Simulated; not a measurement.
# O, PBE: a self-consistent calculation at fixed positions

Program: an electronic-structure code (development build), plane waves with its own PAW datasets. The system is an isolated atom, molecule or cluster in a periodic box.

## Input

Lengths are in Å, energies in eV and positions fractional. Keys for the starting density, mixing and convergence are left out.

```yaml
crystal:
  lattice:
    - [5.847205, 0.0, 0.0]
    - [0.0, 5.720601, 0.0]
    - [0.0, 0.0, 7.069703]
  atoms:
    - { symbol: O, position: [0.48891, 0.748471, 0.296365] }
kpoints:
  mp_grid: { grid: [1, 1, 1], shift: [0.0, 0.0, 0.0] }
magnetization:
  spin_polarized: false
scf:
  occupations: { method: fermi_dirac }
  lower_state_search: "off"
hamiltonian:
  pseudopotentials: { kind: paw }
  xc: pbe
basis:
  ecutwfc: 420
```

## Result

- Free energy: -560.3263 eV per cell, -560.3263 eV per atom (its zero depends on the PAW datasets)
- Energy extrapolated to zero smearing: -560.1353 eV per cell
- Valence electrons: 6
- k-points at the start of the run: 1
- Spin: not polarised

Electrons near each atom are the smooth valence density's integral over a sphere (radii in Å: O 0.95). The spheres may overlap, only waves up to 11 Å⁻¹ are summed, and the values aren't ionic charges.

| Atom | Electrons |
|---|---|
| O 1 | 5.00 |

Long-wave Fourier components of the smooth valence density, as its integral over the cell times exp(-iG·r), in electrons:

| h k l | d, Å | Re | Im |
|---|---|---|---|
| 0 0 1 | 7.070 | -1.61 | -5.35 |
| 1 0 0 | 5.847 | -5.40 | -0.38 |
| 0 1 0 | 5.721 | -0.05 | 5.39 |
| 1 0 1 | 4.506 | 1.11 | 4.94 |
| 1 0 -1 | 4.506 | 1.79 | -4.74 |
| 0 1 1 | 4.447 | 4.85 | -1.40 |
| 0 1 -1 | 4.447 | -4.82 | -1.50 |
| 1 1 0 | 4.089 | 0.39 | -4.88 |
| 1 -1 0 | 4.089 | -0.29 | 4.89 |
| 1 1 1 | 3.540 | -4.49 | 0.97 |
| 1 1 -1 | 3.540 | 4.28 | 1.66 |
| 1 -1 1 | 3.540 | 4.47 | -1.05 |
| 1 -1 -1 | 3.540 | -4.31 | -1.58 |
| 0 0 2 | 3.535 | -3.83 | 2.52 |

This state isn't known to be the ground state.
